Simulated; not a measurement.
# P8I2, PBE: a self-consistent calculation at fixed positions

Program: an electronic-structure code (development build), plane waves with its own PAW datasets. The cell is a known structure type with other elements put in, at an estimated volume. It was generated, and needn't be a real material.

## Input

Lengths are in Å, energies in eV and positions fractional. Keys for the starting density, mixing and convergence are left out.

```yaml
crystal:
  lattice:
    - [5.587389, 0.0, 0.0]
    - [2.793695, -5.7007, 0.0]
    - [0.0, 0.0, -6.173479]
  atoms:
    - { symbol: P, position: [0.7284, 0.964, 0.698] }
    - { symbol: P, position: [0.2716, 0.036, 0.198] }
    - { symbol: P, position: [0.6924, 0.036, 0.302] }
    - { symbol: P, position: [0.3076, 0.964, 0.802] }
    - { symbol: I, position: [0.1741, 0.6518, 0.75] }
    - { symbol: I, position: [0.8259, 0.3482, 0.25] }
    - { symbol: P, position: [0.3628, 0.6352, 0.3662] }
    - { symbol: P, position: [0.6372, 0.3648, 0.8662] }
    - { symbol: P, position: [0.998, 0.3648, 0.6338] }
    - { symbol: P, position: [0.002, 0.6352, 0.1338] }
kpoints:
  mp_grid: { grid: [4, 3, 3], shift: [0.5, 0.5, 0.5] }
magnetization:
  spin_polarized: false
scf:
  occupations: { method: fermi_dirac, width: 0.132 }
  lower_state_search: "off"
hamiltonian:
  pseudopotentials: { kind: paw }
  xc: pbe
basis:
  ecutwfc: 420
```

## Result

- Free energy: -21058.7448 eV per cell, -2105.8745 eV per atom (its zero depends on the PAW datasets)
- Energy extrapolated to zero smearing: -21058.5803 eV per cell
- Valence electrons: 74
- k-points at the start of the run: 12
- Spin: not polarised

Electrons near each atom are the smooth valence density's integral over a sphere (radii in Å: P 1.39, I 1.40). The spheres may overlap, only waves up to 11 Å⁻¹ are summed, and the values aren't ionic charges.

| Atom | Electrons |
|---|---|
| P 1 | 4.47 |
| P 2 | 4.47 |
| P 3 | 4.47 |
| P 4 | 4.47 |
| I 5 | 15.39 |
| I 6 | 15.39 |
| P 7 | 4.45 |
| P 8 | 4.45 |
| P 9 | 4.45 |
| P 10 | 4.45 |

Long-wave Fourier components of the smooth valence density, as its integral over the cell times exp(-iG·r), in electrons:

| h k l | d, Å | Re | Im |
|---|---|---|---|
| 0 1 0 | 5.701 | -11.8 | 0.00 |
| 1 0 0 | 5.017 | 11.5 | 0.00 |
| 1 1 0 | 5.017 | 11.5 | 0.00 |
| 0 1 1 | 4.188 | -16.4 | 0.00 |
| 0 1 -1 | 4.188 | 16.4 | 0.00 |
| 1 0 1 | 3.894 | 18.0 | -0.60 |
| 1 0 -1 | 3.894 | -18.0 | -0.60 |
| 1 1 1 | 3.894 | -18.0 | -0.60 |
| 1 1 -1 | 3.894 | 18.0 | -0.60 |
| 1 -1 0 | 3.142 | -25.3 | 0.00 |
| 1 2 0 | 3.142 | -25.3 | 0.00 |
| 0 0 2 | 3.087 | -27.1 | 0.00 |
| 0 2 0 | 2.850 | -1.69 | 0.00 |
| 1 -1 1 | 2.800 | -2.54 | -5.10 |

This state isn't known to be the ground state.
